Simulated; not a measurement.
# Se4I4As4, r2SCAN: a self-consistent calculation at fixed positions

Program: an electronic-structure code (development build), plane waves with its own PAW datasets. The cell is a known structure type with other elements put in, at an estimated volume, with no exact symmetry. It was generated, and needn't be a real material.

## Input

Lengths are in Å, energies in eV and positions fractional. Keys for the starting density, mixing and convergence are left out.

```yaml
crystal:
  lattice:
    - [9.01429832, 0.00385501, 0.05254432]
    - [0.00182697, 4.24299868, 0.02287211]
    - [-0.61484879, 0.05296273, 9.79390616]
  atoms:
    - { symbol: Se, position: [0.100226, 0.081941, 0.229068] }
    - { symbol: Se, position: [0.411781, 0.578657, 0.323483] }
    - { symbol: Se, position: [0.888747, 0.914904, 0.830624] }
    - { symbol: Se, position: [0.583056, 0.476112, 0.649538] }
    - { symbol: I, position: [0.282155, 0.522676, 0.912283] }
    - { symbol: I, position: [0.233303, 0.98202, 0.625749] }
    - { symbol: I, position: [0.735876, 0.426993, 0.071499] }
    - { symbol: I, position: [0.803378, 0.994775, 0.449534] }
    - { symbol: As, position: [0.346438, 0.112939, 0.142242] }
    - { symbol: As, position: [0.128565, 0.641295, 0.364046] }
    - { symbol: As, position: [0.649452, 0.869971, 0.864812] }
    - { symbol: As, position: [0.890188, 0.268621, 0.627386] }
kpoints:
  mp_grid: { grid: [2, 4, 2], shift: [0.5, 0.5, 0.0] }
magnetization:
  spin_polarized: false
scf:
  occupations: { method: methfessel_paxton, width: 0.2558 }
  lower_state_search: "off"
hamiltonian:
  pseudopotentials: { kind: paw }
  xc: r2scan
basis:
  ecutwfc: 500
```

## Result

- Free energy: -71481.5653 eV per cell, -5956.7971 eV per atom (its zero depends on the PAW datasets)
- Energy extrapolated to zero smearing: -71481.5691 eV per cell
- Valence electrons: 192
- k-points at the start of the run: 8
- Spin: not polarised

Electrons near each atom are the smooth valence density's integral over a sphere (radii in Å: Se 1.40, I 1.40, As 1.40). The spheres may overlap, only waves up to 11 Å⁻¹ are summed, and the values aren't ionic charges.

| Atom | Electrons |
|---|---|
| Se 1 | 15.14 |
| Se 2 | 14.81 |
| Se 3 | 15.15 |
| Se 4 | 14.74 |
| I 5 | 15.02 |
| I 6 | 15.00 |
| I 7 | 15.04 |
| I 8 | 15.29 |
| As 9 | 13.70 |
| As 10 | 13.85 |
| As 11 | 13.86 |
| As 12 | 14.12 |

Long-wave Fourier components of the smooth valence density, as its integral over the cell times exp(-iG·r), in electrons:

| h k l | d, Å | Re | Im |
|---|---|---|---|
| 0 0 1 | 9.797 | -5.74 | 3.93 |
| 1 0 0 | 9.000 | 4.31 | -1.57 |
| 1 0 -1 | 6.824 | 17.6 | 3.26 |
| 1 0 1 | 6.448 | -43.4 | -0.69 |
| 0 0 2 | 4.898 | -13.3 | 1.75 |
| 2 0 0 | 4.500 | -35.4 | 8.71 |
| 1 0 -2 | 4.409 | -3.77 | 13.2 |
| 0 1 0 | 4.243 | 7.61 | 0.73 |
| 1 0 2 | 4.203 | -1.83 | 24.8 |
| 2 0 -1 | 4.180 | -10.7 | 7.46 |
| 2 0 1 | 4.004 | -16.8 | -3.74 |
| 0 1 1 | 3.909 | -11.2 | 4.25 |
| 0 1 -1 | 3.878 | 1.06 | -6.32 |
| 1 1 0 | 3.840 | 35.0 | -2.37 |

This state isn't known to be the ground state.
